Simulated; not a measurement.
# NiMn3N, HSE06: a self-consistent calculation at fixed positions

Program: an electronic-structure code (development build), plane waves with its own PAW datasets. The cell is strained, with displaced atoms. It was generated, and needn't be a real material.

## Input

Lengths are in Å, energies in eV and positions fractional. Keys for the starting density, mixing and convergence are left out.

```yaml
crystal:
  lattice:
    - [3.9579, 0.026826, -0.031356]
    - [0.026826, 3.903843, -0.001933]
    - [-0.031356, -0.001933, 3.918632]
  atoms:
    - { symbol: Ni, position: [0.065359, 0.034279, 0.043377], spin: 2.0 }
    - { symbol: Mn, position: [0.972416, 0.529419, 0.506633], spin: -4.5 }
    - { symbol: Mn, position: [0.493111, 0.016599, 0.519969], spin: 4.5 }
    - { symbol: Mn, position: [0.479522, 0.600791, 0.978242], spin: -4.5 }
    - { symbol: "N", position: [0.461127, 0.473249, 0.522609] }
kpoints:
  mp_grid: { grid: [3, 3, 3], shift: [0, 0, 0] }
magnetization:
  spin_polarized: true
scf:
  occupations: { method: fermi_dirac }
hamiltonian:
  pseudopotentials: { kind: paw }
  xc: hse06
basis:
  ecutwfc: 420
```

## Result

The hybrid ran on the mesh above. Its free energy and density were then corrected to a 5×5×5 mesh, by adding the change that a PBE run showed between the two meshes.

- Free energy: -17915.6813 eV per cell, -3583.1363 eV per atom (its zero depends on the PAW datasets)
- Valence electrons: 68
- k-points at the start of the run: 14
- Spin: collinear
- Total spin moment of the cell: about -4.1 μB

Electrons near each atom are the smooth valence density's integral over a sphere (radii in Å: Ni 1.38, Mn 1.40, N 1.02). The spheres may overlap, only waves up to 11 Å⁻¹ are summed, and the values aren't ionic charges. The spin moments are the program's own, from other spheres that don't overlap.

| Atom | Electrons | Spin moment, μB |
|---|---|---|
| Ni 1 | 17.70 | -0.26 |
| Mn 2 | 14.63 | -3.45 |
| Mn 3 | 15.00 | 3.12 |
| Mn 4 | 14.83 | -3.27 |
| N 5 | 5.26 | 0.05 |

Long-wave Fourier components of the smooth valence density, as the integral over the cell of the density times exp(-iG·r), in electrons:

| h k l | d, Å | Re | Im |
|---|---|---|---|
| 1 0 0 | 3.957 | -1.81 | -7.10 |
| 0 0 1 | 3.918 | -1.07 | 0.06 |
| 0 1 0 | 3.904 | 1.57 | 4.06 |
| 1 0 -1 | 2.807 | 6.27 | -0.96 |
| 1 1 0 | 2.798 | 2.53 | -10.5 |
| 0 1 -1 | 2.767 | 9.02 | 7.04 |
| 0 1 1 | 2.764 | 6.15 | -1.33 |
| 1 0 1 | 2.762 | 3.91 | -12.7 |
| 1 -1 0 | 2.760 | 4.22 | -0.45 |
| 1 1 -1 | 2.290 | 32.5 | -9.70 |
| 1 -1 -1 | 2.268 | 31.7 | 10.8 |
| 1 1 1 | 2.264 | 29.3 | -14.8 |
| 1 -1 1 | 2.245 | 29.2 | 4.31 |
| 2 0 0 | 1.979 | 30.6 | -1.62 |

This state isn't known to be the ground state. The atoms' spin moments are those before the correction to the finer mesh.
